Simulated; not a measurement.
# Mn2Sb2S4Br2, LDA with spin-orbit coupling: a self-consistent calculation at fixed positions

Program: an electronic-structure code (development build), plane waves with its own PAW datasets. The cell matches entry 1528449 of the Crystallography Open Database, at 0.998 times its volume per atom.

## Input

Lengths are in Å, energies in eV and positions fractional. Keys for the starting density, mixing and convergence are left out.

```yaml
crystal:
  lattice:
    - [0.0, 3.847715, 0.0]
    - [6.329261, -1.923858, 0.0]
    - [0.167142, 0.0, -9.575614]
  atoms:
    - { symbol: Mn, position: [0.0, 0.0, 0.5] }
    - { symbol: Sb, position: [0.291, 0.582, 0.8094] }
    - { symbol: Sb, position: [0.709, 0.418, 0.1906] }
    - { symbol: S, position: [0.924, 0.848, 0.757] }
    - { symbol: S, position: [0.076, 0.152, 0.243] }
    - { symbol: Br, position: [0.366, 0.732, 0.4299] }
    - { symbol: Br, position: [0.634, 0.268, 0.5701] }
    - { symbol: S, position: [0.36, 0.72, 0.04884] }
    - { symbol: S, position: [0.64, 0.28, 0.95116] }
    - { symbol: Mn, position: [0.0, 0.0, 0.0] }
kpoints:
  mp_grid: { grid: [5, 3, 2], shift: [0.0, 0.0, 0.0] }
magnetization:
  noncollinear: true
  spin_orbit: true
scf:
  occupations: { method: gaussian, width: 0.1259 }
hamiltonian:
  pseudopotentials: { kind: paw_fr }
  xc: lda
basis:
  ecutwfc: 420
```

## Result

- Free energy: -29225.2946 eV per cell, -2922.5295 eV per atom (its zero depends on the PAW datasets)
- Energy extrapolated to zero smearing: -29225.2108 eV per cell
- Valence electrons: 98
- k-points at the start of the run: 16
- Spin: spinor wavefunctions, with every site's spin moment under 0.01 μB

Electrons near each atom are the smooth valence density's integral over a sphere (radii in Å: Mn 1.40, Sb 1.40, S 1.32, Br 1.40). The spheres may overlap, only waves up to 11 Å⁻¹ are summed, and the values aren't ionic charges.

| Atom | Electrons |
|---|---|
| Mn 1 | 14.07 |
| Sb 2 | 12.99 |
| Sb 3 | 12.99 |
| S 4 | 5.23 |
| S 5 | 5.23 |
| Br 6 | 5.99 |
| Br 7 | 5.99 |
| S 8 | 5.23 |
| S 9 | 5.23 |
| Mn 10 | 14.13 |

Long-wave Fourier components of the smooth valence density, as its integral over the cell times exp(-iG·r), in electrons:

| h k l | d, Å | Re | Im |
|---|---|---|---|
| 0 0 1 | 9.576 | 9.59 | 0.00 |
| 0 1 0 | 6.328 | 7.37 | 0.00 |
| 0 1 1 | 5.322 | -19.4 | 0.00 |
| 0 1 -1 | 5.238 | 3.37 | 0.00 |
| 0 0 2 | 4.788 | 13.1 | 0.00 |
| 0 1 2 | 3.851 | 21.4 | 0.00 |
| 0 1 -2 | 3.787 | 40.4 | 0.00 |
| 1 0 0 | 3.681 | 14.5 | 0.00 |
| 1 -1 0 | 3.681 | 14.5 | 0.00 |
| 1 -1 -1 | 3.442 | 9.83 | 0.00 |
| 1 0 1 | 3.442 | 9.83 | 0.00 |
| 1 0 -1 | 3.430 | -12.0 | 0.00 |
| 1 -1 1 | 3.430 | -12.0 | 0.00 |
| 0 0 3 | 3.192 | -15.4 | 0.00 |

A later search on this cell and these settings reached a state 396 meV per atom lower, so the state above isn't the ground state.
